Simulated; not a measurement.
# LiBiF6, PBE: a self-consistent calculation at fixed positions

Program: an electronic-structure code (development build), plane waves with its own PAW datasets. The cell is a slab in vacuum. It was generated, and needn't be a real material.

## Input

Lengths are in Å, energies in eV and positions fractional. Keys for the starting density, mixing and convergence are left out.

```yaml
crystal:
  lattice:
    - [5.03367, 0.0, 0.0]
    - [-2.283366, 4.571621, 0.0]
    - [0.0, 0.0, 20.7187241]
  atoms:
    - { symbol: Li, position: [0.368246, 0.597171, 0.47093717] }
    - { symbol: Bi, position: [0.67666, 0.220475, 0.58974308] }
    - { symbol: F, position: [0.354946, 0.009611, 0.41025692] }
    - { symbol: F, position: [0.990817, 0.220006, 0.41025856] }
    - { symbol: F, position: [0.784262, 0.641068, 0.41038445] }
    - { symbol: F, position: [0.381913, 0.203216, 0.53528618] }
    - { symbol: F, position: [0.75156, 0.983787, 0.53253051] }
    - { symbol: F, position: [0.952678, 0.559376, 0.53362673] }
kpoints:
  mp_grid: { grid: [4, 4, 1], shift: [0.0, 0.0, 0.0] }
magnetization:
  spin_polarized: false
scf:
  occupations: { method: methfessel_paxton, width: 0.0112 }
  lower_state_search: "off"
hamiltonian:
  pseudopotentials: { kind: paw }
  xc: pbe
efield:
  axis: 3
  dipole_correction: true
basis:
  ecutwfc: 420
```

## Result

- Free energy: -17443.1046 eV per cell, -2180.3881 eV per atom (its zero depends on the PAW datasets)
- Energy extrapolated to zero smearing: -17443.1046 eV per cell
- Valence electrons: 60
- k-points at the start of the run: 10
- Spin: not polarised

Electrons near each atom are the smooth valence density's integral over a sphere (radii in Å: Li 1.40, Bi 1.40, F 0.96). The spheres may overlap, only waves up to 11 Å⁻¹ are summed, and the values aren't ionic charges.

| Atom | Electrons |
|---|---|
| Li 1 | 2.28 |
| Bi 2 | 13.52 |
| F 3 | 6.37 |
| F 4 | 6.36 |
| F 5 | 6.37 |
| F 6 | 6.78 |
| F 7 | 6.76 |
| F 8 | 6.67 |

Long-wave Fourier components of the smooth valence density, as the integral over the cell of the density times exp(-iG·r), in electrons:

| h k l | d, Å | Re | Im |
|---|---|---|---|
| 0 0 1 | 20.719 | -53.4 | 0.27 |
| 0 0 2 | 10.359 | 36.2 | -1.16 |
| 0 0 3 | 6.906 | -14.3 | 3.30 |
| 0 0 4 | 5.180 | -5.01 | -6.97 |
| 0 1 0 | 4.572 | 5.97 | -14.2 |
| 1 0 0 | 4.503 | -0.88 | 13.5 |
| 0 1 1 | 4.464 | 0.61 | 12.0 |
| 0 1 -1 | 4.464 | -10.7 | 12.1 |
| 1 0 1 | 4.401 | -4.63 | -15.6 |
| 1 0 -1 | 4.401 | 5.98 | -7.63 |
| 1 -1 0 | 4.313 | -10.1 | -8.01 |
| 1 -1 1 | 4.223 | 9.24 | 0.53 |
| 1 -1 -1 | 4.223 | 7.94 | 13.2 |
| 0 1 2 | 4.183 | -6.75 | -6.64 |

This state isn't known to be the ground state.
